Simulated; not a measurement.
# S4Cl4F2, a composed functional: a self-consistent calculation at fixed positions

Program: an electronic-structure code (development build), plane waves with its own PAW datasets. The cell is a known structure type with other elements put in, then strained and with its atoms displaced. It was generated, and needn't be a real material.

## Input

Lengths are in Å, energies in eV and positions fractional. Keys for the starting density, mixing and convergence are left out.

```yaml
crystal:
  lattice:
    - [-0.84203, -0.014962, 6.089849]
    - [-0.617195, -5.478363, 3.034475]
    - [6.022422, 0.215002, 2.976423]
  atoms:
    - { symbol: S, position: [0.873165, 0.983205, 0.337031] }
    - { symbol: S, position: [0.126835, 0.985386, 0.671408] }
    - { symbol: Cl, position: [0.419352, 0.57465, 0.240779] }
    - { symbol: Cl, position: [0.983184, 0.575888, 0.758734] }
    - { symbol: Cl, position: [0.575878, 0.394284, 0.767591] }
    - { symbol: Cl, position: [0.008716, 0.409985, 0.257018] }
    - { symbol: F, position: [0.154651, 0.732684, 0.984973] }
    - { symbol: F, position: [0.877823, 0.257027, 0.002645] }
    - { symbol: S, position: [0.643863, 0.983935, 0.148504] }
    - { symbol: S, position: [0.356623, 0.963158, 0.838723] }
kpoints:
  mp_grid: { grid: [4, 4, 3], shift: [0.0, 0.0, 0.0] }
magnetization:
  spin_polarized: false
scf:
  occupations: { method: fermi_dirac }
  lower_state_search: "off"
hamiltonian:
  pseudopotentials: { kind: paw }
  xc:
    exchange: { pbe: { weight: 1.0, kappa: 0.633, mu: 0.2511 } }
    correlation: pbesol
basis:
  ecutwfc: 420
```

## Result

- Free energy: -9593.0631 eV per cell, -959.3063 eV per atom (its zero depends on the PAW datasets)
- Energy extrapolated to zero smearing: -9592.8443 eV per cell
- Valence electrons: 66
- k-points at the start of the run: 26
- Spin: not polarised

Electrons near each atom are the smooth valence density's integral over a sphere (radii in Å: S 1.32, Cl 1.28, F 0.96). The spheres may overlap, only waves up to 11 Å⁻¹ are summed, and the values aren't ionic charges.

| Atom | Electrons |
|---|---|
| S 1 | 4.86 |
| S 2 | 5.04 |
| Cl 3 | 5.90 |
| Cl 4 | 5.91 |
| Cl 5 | 5.91 |
| Cl 6 | 5.90 |
| F 7 | 6.55 |
| F 8 | 6.53 |
| S 9 | 4.87 |
| S 10 | 5.03 |

Long-wave Fourier components of the smooth valence density, as its integral over the cell times exp(-iG·r), in electrons:

| h k l | d, Å | Re | Im |
|---|---|---|---|
| 0 0 1 | 6.361 | 14.9 | 0.80 |
| 0 1 0 | 5.461 | -2.70 | 0.93 |
| 1 1 0 | 5.203 | 11.3 | -0.30 |
| 1 0 0 | 5.086 | 10.2 | -0.67 |
| 1 0 1 | 4.753 | 7.00 | -0.39 |
| 1 1 1 | 4.633 | 9.29 | 0.46 |
| 0 1 -1 | 4.295 | -0.47 | -0.16 |
| 0 1 1 | 4.007 | -1.91 | 0.64 |
| 1 1 -1 | 3.611 | 1.37 | -1.86 |
| 1 0 -1 | 3.482 | -0.92 | -0.70 |
| 0 0 2 | 3.181 | -8.25 | 1.93 |
| 1 0 2 | 3.174 | 6.52 | 0.85 |
| 1 2 0 | 3.127 | -8.86 | -0.61 |
| 1 1 2 | 3.076 | 6.17 | 0.46 |

This state isn't known to be the ground state.
